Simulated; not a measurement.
# Co2Sb2S2, r2SCAN: a self-consistent calculation at fixed positions

Program: an electronic-structure code (development build), plane waves with its own PAW datasets. The cell is a slab in vacuum. It was generated, and needn't be a real material.

## Input

Lengths are in Å, energies in eV and positions fractional. Keys for the starting density, mixing and convergence are left out.

```yaml
crystal:
  lattice:
    - [5.797157, 0.0, 0.0]
    - [1.95028, -6.283858, 0.0]
    - [0.0, 0.0, 12.630903]
  atoms:
    - { symbol: Co, position: [0.1621, 0.936163, 0.080688] }
    - { symbol: Co, position: [0.472435, 0.347993, 0.162805] }
    - { symbol: Sb, position: [0.880831, 0.284693, 0.105675] }
    - { symbol: Sb, position: [0.824179, 0.80521, 0.09112] }
    - { symbol: S, position: [0.404448, 0.596101, 0.033336] }
    - { symbol: S, position: [0.461692, 0.080171, 0.055286] }
kpoints:
  mp_grid: { grid: [3, 3, 1], shift: [0.5, 0.0, 0.0] }
magnetization:
  spin_polarized: false
scf:
  occupations: { method: cold, width: 0.0503 }
  lower_state_search: "off"
hamiltonian:
  pseudopotentials: { kind: paw }
  xc: r2scan
basis:
  ecutwfc: 500
```

## Result

- Free energy: -25068.5398 eV per cell, -4178.0900 eV per atom (its zero depends on the PAW datasets)
- Energy extrapolated to zero smearing: -25068.5390 eV per cell
- Valence electrons: 76
- k-points at the start of the run: 5
- Spin: not polarised

Electrons near each atom are the smooth valence density's integral over a sphere (radii in Å: Co 1.39, Sb 1.40, S 1.32). The spheres may overlap, only waves up to 11 Å⁻¹ are summed, and the values aren't ionic charges.

| Atom | Electrons |
|---|---|
| Co 1 | 16.87 |
| Co 2 | 16.59 |
| Sb 3 | 13.09 |
| Sb 4 | 13.10 |
| S 5 | 5.22 |
| S 6 | 5.45 |

Long-wave Fourier components of the smooth valence density, as its integral over the cell times exp(-iG·r), in electrons:

| h k l | d, Å | Re | Im |
|---|---|---|---|
| 0 0 1 | 12.631 | 57.8 | -42.1 |
| 0 0 2 | 6.316 | 18.1 | -56.9 |
| 0 1 0 | 6.284 | 7.28 | -6.65 |
| 0 1 1 | 5.626 | 0.14 | -1.17 |
| 0 1 -1 | 5.626 | 18.4 | 0.07 |
| 1 0 0 | 5.537 | -0.72 | 0.05 |
| 1 0 1 | 5.071 | 4.57 | 1.93 |
| 1 0 -1 | 5.071 | 1.32 | -3.24 |
| 1 1 0 | 4.944 | 16.9 | 4.26 |
| 1 1 1 | 4.604 | 18.0 | -10.4 |
| 1 1 -1 | 4.604 | 6.33 | 9.85 |
| 0 1 2 | 4.455 | 4.40 | 4.76 |
| 0 1 -2 | 4.455 | 18.7 | 16.8 |
| 0 0 3 | 4.210 | -14.8 | -42.4 |

This state isn't known to be the ground state.
